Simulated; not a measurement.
# Ge6Mn6, a composed functional: a self-consistent calculation at fixed positions

Program: an electronic-structure code (development build), plane waves with its own PAW datasets. The cell is a crystal's, with a point defect. It was generated, and needn't be a real material.

## Input

Lengths are in Å, energies in eV and positions fractional. Keys for the starting density, mixing and convergence are left out.

```yaml
crystal:
  lattice:
    - [5.170962, 0.010189, 0.05206]
    - [-2.576657, 4.315026, 0.032241]
    - [0.086137, 0.11133, 8.45107]
  atoms:
    - { symbol: Ge, position: [0.323927, 0.658791, 0.514183] }
    - { symbol: Ge, position: [0.701205, 0.357446, 0.505583] }
    - { symbol: Ge, position: [0.329605, 0.67176, 0.012721] }
    - { symbol: Ge, position: [0.659968, 0.322899, 0.000272] }
    - { symbol: Ge, position: [0.018174, 0.022999, 0.303378] }
    - { symbol: Ge, position: [0.975694, 0.977547, 0.665739] }
    - { symbol: Mn, position: [0.021361, 0.538818, 0.242941] }
    - { symbol: Mn, position: [0.49817, 0.985248, 0.254042] }
    - { symbol: Mn, position: [0.466123, 0.507185, 0.224361] }
    - { symbol: Mn, position: [0.513748, 0.033583, 0.747194] }
    - { symbol: Mn, position: [0.036651, 0.51527, 0.744659] }
    - { symbol: Mn, position: [0.473251, 0.526772, 0.774767] }
kpoints:
  mp_grid: { grid: [4, 4, 2], shift: [0.5, 0.0, 0.5] }
magnetization:
  spin_polarized: false
scf:
  occupations: { method: fermi_dirac }
  lower_state_search: "off"
hamiltonian:
  pseudopotentials: { kind: paw }
  xc: { exchange: pbe, correlation: lyp }
basis:
  ecutwfc: 420
```

## Result

- Free energy: -49162.8028 eV per cell, -4096.9002 eV per atom (its zero depends on the PAW datasets)
- Energy extrapolated to zero smearing: -49162.4942 eV per cell
- Valence electrons: 174
- k-points at the start of the run: 16
- Spin: not polarised

Electrons near each atom are the smooth valence density's integral over a sphere (radii in Å: Ge 1.40, Mn 1.40). The spheres may overlap, only waves up to 11 Å⁻¹ are summed, and the values aren't ionic charges.

| Atom | Electrons |
|---|---|
| Ge 1 | 13.15 |
| Ge 2 | 12.99 |
| Ge 3 | 13.36 |
| Ge 4 | 13.05 |
| Ge 5 | 13.03 |
| Ge 6 | 12.98 |
| Mn 7 | 14.94 |
| Mn 8 | 14.93 |
| Mn 9 | 14.96 |
| Mn 10 | 14.85 |
| Mn 11 | 15.02 |
| Mn 12 | 14.90 |

Long-wave Fourier components of the smooth valence density, as its integral over the cell times exp(-iG·r), in electrons:

| h k l | d, Å | Re | Im |
|---|---|---|---|
| 0 0 1 | 8.447 | -6.92 | -0.49 |
| 1 0 0 | 4.443 | -22.5 | -7.67 |
| 1 -1 0 | 4.429 | -27.3 | 7.79 |
| 0 1 0 | 4.319 | -25.6 | 5.89 |
| 0 0 2 | 4.224 | -42.1 | -9.38 |
| 1 0 1 | 3.984 | -18.7 | -3.51 |
| 1 -1 1 | 3.929 | -6.14 | -0.98 |
| 1 -1 -1 | 3.917 | -4.26 | 1.63 |
| 0 1 1 | 3.888 | -9.36 | -2.13 |
| 1 0 -1 | 3.883 | -11.6 | -0.83 |
| 0 1 -1 | 3.805 | -11.9 | 1.00 |
| 1 0 2 | 3.110 | -10.1 | 5.26 |
| 1 -1 2 | 3.062 | -8.51 | -5.12 |
| 0 1 2 | 3.061 | -8.54 | -2.15 |

This state isn't known to be the ground state.
